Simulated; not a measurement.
# CrSe4Cu2Zn, r2SCAN: a self-consistent calculation at fixed positions

Program: an electronic-structure code (development build), plane waves with its own PAW datasets. The cell is a known structure type with other elements put in, at an estimated volume. It was generated, and needn't be a real material.

## Input

Lengths are in Å, energies in eV and positions fractional. Keys for the starting density, mixing and convergence are left out.

```yaml
crystal:
  lattice:
    - [0.0, 5.516875, 0.0]
    - [5.516875, 0.0, 0.0]
    - [2.758438, 2.758438, -5.498156]
  atoms:
    - { symbol: Cr, position: [0.5, 0.5, 0.0] }
    - { symbol: Se, position: [0.6301, 0.6301, 0.2572] }
    - { symbol: Se, position: [0.3699, 0.8873, 0.7428] }
    - { symbol: Se, position: [0.1127, 0.1127, 0.2572] }
    - { symbol: Se, position: [0.8873, 0.3699, 0.7428] }
    - { symbol: Cu, position: [0.75, 0.25, 0.5] }
    - { symbol: Cu, position: [0.25, 0.75, 0.5] }
    - { symbol: Zn, position: [0.0, 0.0, 0.0] }
kpoints:
  mp_grid: { grid: [4, 4, 4], shift: [0.0, 0.0, 0.0] }
magnetization:
  spin_polarized: false
scf:
  occupations: { method: fermi_dirac }
  lower_state_search: "off"
hamiltonian:
  pseudopotentials: { kind: paw }
  xc: r2scan
basis:
  ecutwfc: 500
```

## Result

- Free energy: -41885.3423 eV per cell, -5235.6678 eV per atom (its zero depends on the PAW datasets)
- Energy extrapolated to zero smearing: -41885.2439 eV per cell
- Valence electrons: 128
- k-points at the start of the run: 13
- Spin: not polarised

Electrons near each atom are the smooth valence density's integral over a sphere (radii in Å: Cr 1.40, Se 1.40, Cu 1.40, Zn 1.40). The spheres may overlap, only waves up to 11 Å⁻¹ are summed, and the values aren't ionic charges.

| Atom | Electrons |
|---|---|
| Cr 1 | 13.15 |
| Se 2 | 15.22 |
| Se 3 | 15.22 |
| Se 4 | 15.22 |
| Se 5 | 15.22 |
| Cu 6 | 18.72 |
| Cu 7 | 18.72 |
| Zn 8 | 11.58 |

Long-wave Fourier components of the smooth valence density, as its integral over the cell times exp(-iG·r), in electrons:

| h k l | d, Å | Re | Im |
|---|---|---|---|
| 0 0 1 | 5.498 | -14.6 | 0.00 |
| 0 1 0 | 4.931 | 0.57 | 0.00 |
| 0 1 1 | 4.931 | 0.57 | 0.00 |
| 1 0 0 | 4.931 | 0.57 | 0.00 |
| 1 0 1 | 4.931 | 0.57 | 0.00 |
| 1 1 1 | 3.901 | -11.8 | 0.00 |
| 1 -1 0 | 3.901 | -11.8 | 0.00 |
| 1 1 0 | 3.182 | 48.2 | -45.1 |
| 1 -1 1 | 3.182 | 48.2 | -45.1 |
| 1 -1 -1 | 3.182 | 48.2 | 45.1 |
| 1 1 2 | 3.182 | 48.2 | 45.1 |
| 0 1 2 | 3.053 | -2.69 | 0.00 |
| 0 1 -1 | 3.053 | -2.69 | 0.00 |
| 1 0 2 | 3.053 | -2.69 | 0.00 |

This state isn't known to be the ground state.
